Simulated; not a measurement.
# TiS2H, PBE0: a self-consistent calculation at fixed positions

Program: an electronic-structure code (development build), plane waves with its own PAW datasets. The cell is a known structure type with other elements put in, then strained and with its atoms displaced. It was generated, and needn't be a real material.

## Input

Lengths are in Å, energies in eV and positions fractional. Keys for the starting density, mixing and convergence are left out.

```yaml
crystal:
  lattice:
    - [1.692896, 2.923843, -0.003397]
    - [-1.68474, 2.919134, -0.002745]
    - [-0.001167, -0.006344, 6.043589]
  atoms:
    - { symbol: Ti, position: [0.93336, 0.021776, 0.031391], spin: 1.0 }
    - { symbol: S, position: [0.351117, 0.39952, 0.229727], spin: 0.0 }
    - { symbol: S, position: [0.684043, 0.624906, 0.747276], spin: 0.0 }
    - { symbol: H, position: [0.111342, 0.902067, 0.495751], spin: 0.0 }
kpoints:
  mp_grid: { grid: [6, 6, 3], shift: [0, 0, 0] }
magnetization:
  spin_polarized: true
scf:
  occupations: { method: gaussian, width: 0.1682 }
hamiltonian:
  pseudopotentials: { kind: paw }
  xc: pbe0
basis:
  ecutwfc: 420
```

## Result

- Free energy: -4321.5052 eV per cell, -1080.3763 eV per atom (its zero depends on the PAW datasets)
- Energy extrapolated to zero smearing: -4321.5050 eV per cell
- Valence electrons: 25
- k-points at the start of the run: 56
- Spin: collinear
- Total spin moment of the cell: about 1.0 μB

Electrons near each atom are the smooth valence density's integral over a sphere (radii in Å: Ti 1.40, S 1.32, H 0.66). The spheres may overlap, only waves up to 11 Å⁻¹ are summed, and the values aren't ionic charges. The spin moments are the program's own, from other spheres that don't overlap.

| Atom | Electrons | Spin moment, μB |
|---|---|---|
| Ti 1 | 11.27 | 0.27 |
| S 2 | 5.67 | 0.02 |
| S 3 | 5.25 | -0.03 |
| H 4 | 0.46 | 0.47 |

Long-wave Fourier components of the smooth valence density, as its integral over the cell times exp(-iG·r), in electrons:

| h k l | d, Å | Re | Im |
|---|---|---|---|
| 0 0 1 | 6.044 | 9.74 | -1.92 |
| 0 0 2 | 3.022 | 2.06 | -3.53 |
| 1 0 0 | 2.928 | 4.33 | 2.78 |
| 1 1 0 | 2.921 | 6.46 | 2.16 |
| 0 1 0 | 2.921 | 3.62 | -0.38 |
| 1 0 -1 | 2.636 | 8.11 | 3.40 |
| 1 0 1 | 2.633 | 2.21 | 1.92 |
| 1 1 -1 | 2.632 | 1.33 | 4.12 |
| 0 1 -1 | 2.630 | 8.32 | -0.30 |
| 0 1 1 | 2.629 | 2.79 | -2.39 |
| 1 1 1 | 2.628 | 9.85 | 0.14 |
| 1 0 -2 | 2.104 | 5.01 | 3.07 |
| 1 1 -2 | 2.103 | 4.25 | 3.10 |
| 1 0 2 | 2.101 | 6.03 | 0.00 |

This state isn't known to be the ground state. A hybrid can settle in a wrong state on a partly filled d or f shell, so these values are doubtful.
